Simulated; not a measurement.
# Ta2O5, LDA with spin-orbit coupling: a self-consistent calculation at fixed positions

Program: an electronic-structure code (development build), plane waves with its own PAW datasets. The cell is strained, with displaced atoms. It was generated, and needn't be a real material.

## Input

Lengths are in Å, energies in eV and positions fractional. Keys for the starting density, mixing and convergence are left out.

```yaml
crystal:
  lattice:
    - [2.66909889, 2.3605358, -0.01795028]
    - [2.65162111, -2.34110125, -0.06717502]
    - [1.95222994, -0.05144908, -5.71400466]
  atoms:
    - { symbol: Ta, position: [0.22626238, 0.21122101, 0.74374917] }
    - { symbol: Ta, position: [0.79548581, 0.78596629, 0.26910811] }
    - { symbol: O, position: [0.36240439, 0.04481361, 0.05194227] }
    - { symbol: O, position: [0.93563571, 0.6126448, 0.92262676] }
    - { symbol: O, position: [0.73348671, 0.39635995, 0.69021496] }
    - { symbol: O, position: [0.59767668, 0.235139, 0.32964997] }
    - { symbol: O, position: [0.19128199, 0.82304082, 0.50858187] }
kpoints:
  mp_grid: { grid: [5, 5, 3], shift: [0.0, 0.0, 0.5] }
magnetization:
  noncollinear: true
  spin_orbit: true
scf:
  occupations: { method: cold, width: 0.0129 }
hamiltonian:
  pseudopotentials: { kind: paw_fr }
  xc: lda
basis:
  ecutwfc: 420
```

## Result

- Free energy: -22186.6880 eV per cell, -3169.5269 eV per atom (its zero depends on the PAW datasets)
- Energy extrapolated to zero smearing: -22186.6880 eV per cell
- Valence electrons: 56
- k-points at the start of the run: 38
- Spin: spinor wavefunctions, with every site's spin moment under 0.01 μB

Electrons near each atom are the smooth valence density's integral over a sphere (radii in Å: Ta 1.40, O 0.95). The spheres may overlap, only waves up to 11 Å⁻¹ are summed, and the values aren't ionic charges.

| Atom | Electrons |
|---|---|
| Ta 1 | 11.87 |
| Ta 2 | 11.62 |
| O 3 | 5.71 |
| O 4 | 5.66 |
| O 5 | 5.86 |
| O 6 | 5.90 |
| O 7 | 5.69 |

Long-wave Fourier components of the smooth valence density, as its integral over the cell times exp(-iG·r), in electrons:

| h k l | d, Å | Re | Im |
|---|---|---|---|
| 0 0 1 | 5.681 | -1.63 | 1.52 |
| 1 0 0 | 3.451 | 1.76 | 1.09 |
| 0 1 0 | 3.404 | 3.09 | -1.58 |
| 0 1 1 | 3.298 | 10.0 | -6.81 |
| 1 0 1 | 3.284 | 10.9 | 4.13 |
| 0 0 2 | 2.841 | -7.14 | 2.11 |
| 1 0 -1 | 2.700 | -6.83 | -5.48 |
| 0 1 -1 | 2.647 | -7.71 | 6.02 |
| 1 1 1 | 2.645 | -2.72 | -1.57 |
| 0 1 2 | 2.504 | 0.34 | 5.91 |
| 1 1 0 | 2.503 | -7.52 | -0.22 |
| 1 0 2 | 2.474 | -3.00 | -6.78 |
| 1 -1 0 | 2.350 | -0.61 | -16.0 |
| 1 1 2 | 2.305 | -2.79 | -3.70 |

This state isn't known to be the ground state.
